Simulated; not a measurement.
# K2GeGaCl2, r2SCAN: a self-consistent calculation at fixed positions

Program: an electronic-structure code (development build), plane waves with its own PAW datasets. The cell is a crystal's, with a point defect. It was generated, and needn't be a real material.

## Input

Lengths are in Å, energies in eV and positions fractional. Keys for the starting density, mixing and convergence are left out.

```yaml
crystal:
  lattice:
    - [3.270765, 4.077362, -0.016604]
    - [3.225591, -4.041084, 0.027753]
    - [-0.011531, 0.036842, -6.712633]
  atoms:
    - { symbol: K, position: [0.362417, 0.615316, 0.77846] }
    - { symbol: K, position: [0.592317, 0.307977, 0.279207] }
    - { symbol: Ge, position: [0.994065, 0.990876, 0.943391] }
    - { symbol: Ga, position: [0.003171, 0.0136, 0.484467] }
    - { symbol: Cl, position: [0.707743, 0.142018, 0.722928] }
    - { symbol: Cl, position: [0.209311, 0.77953, 0.307179] }
kpoints:
  mp_grid: { grid: [4, 4, 3], shift: [0.5, 0.5, 0.0] }
magnetization:
  spin_polarized: false
scf:
  occupations: { method: fermi_dirac }
  lower_state_search: "off"
hamiltonian:
  pseudopotentials: { kind: paw }
  xc: r2scan
basis:
  ecutwfc: 500
```

## Result

- Free energy: -13347.5831 eV per cell, -2224.5972 eV per atom (its zero depends on the PAW datasets)
- Energy extrapolated to zero smearing: -13347.5015 eV per cell
- Valence electrons: 59
- k-points at the start of the run: 24
- Spin: not polarised

Electrons near each atom are the smooth valence density's integral over a sphere (radii in Å: K 1.40, Ge 1.40, Ga 1.40, Cl 1.28). The spheres may overlap, only waves up to 11 Å⁻¹ are summed, and the values aren't ionic charges.

| Atom | Electrons |
|---|---|
| K 1 | 7.85 |
| K 2 | 7.83 |
| Ge 3 | 12.67 |
| Ga 4 | 12.09 |
| Cl 5 | 6.33 |
| Cl 6 | 6.34 |

Long-wave Fourier components of the smooth valence density, as its integral over the cell times exp(-iG·r), in electrons:

| h k l | d, Å | Re | Im |
|---|---|---|---|
| 0 0 1 | 6.712 | -2.94 | 3.64 |
| 1 0 0 | 5.100 | 12.9 | -1.36 |
| 0 1 0 | 5.045 | 20.0 | -1.11 |
| 1 0 1 | 4.069 | -0.81 | 1.63 |
| 1 -1 0 | 4.059 | 11.2 | 0.53 |
| 1 0 -1 | 4.053 | 1.12 | -1.51 |
| 0 1 -1 | 4.051 | 0.91 | -0.26 |
| 0 1 1 | 4.014 | -3.25 | 4.91 |
| 1 -1 1 | 3.490 | -11.5 | 5.01 |
| 1 -1 -1 | 3.457 | 16.2 | -2.09 |
| 0 0 2 | 3.356 | -0.20 | 13.8 |
| 1 1 0 | 3.248 | 35.2 | 7.20 |
| 1 1 -1 | 2.928 | -0.86 | -1.14 |
| 1 1 1 | 2.920 | -2.27 | 2.92 |

This state isn't known to be the ground state.
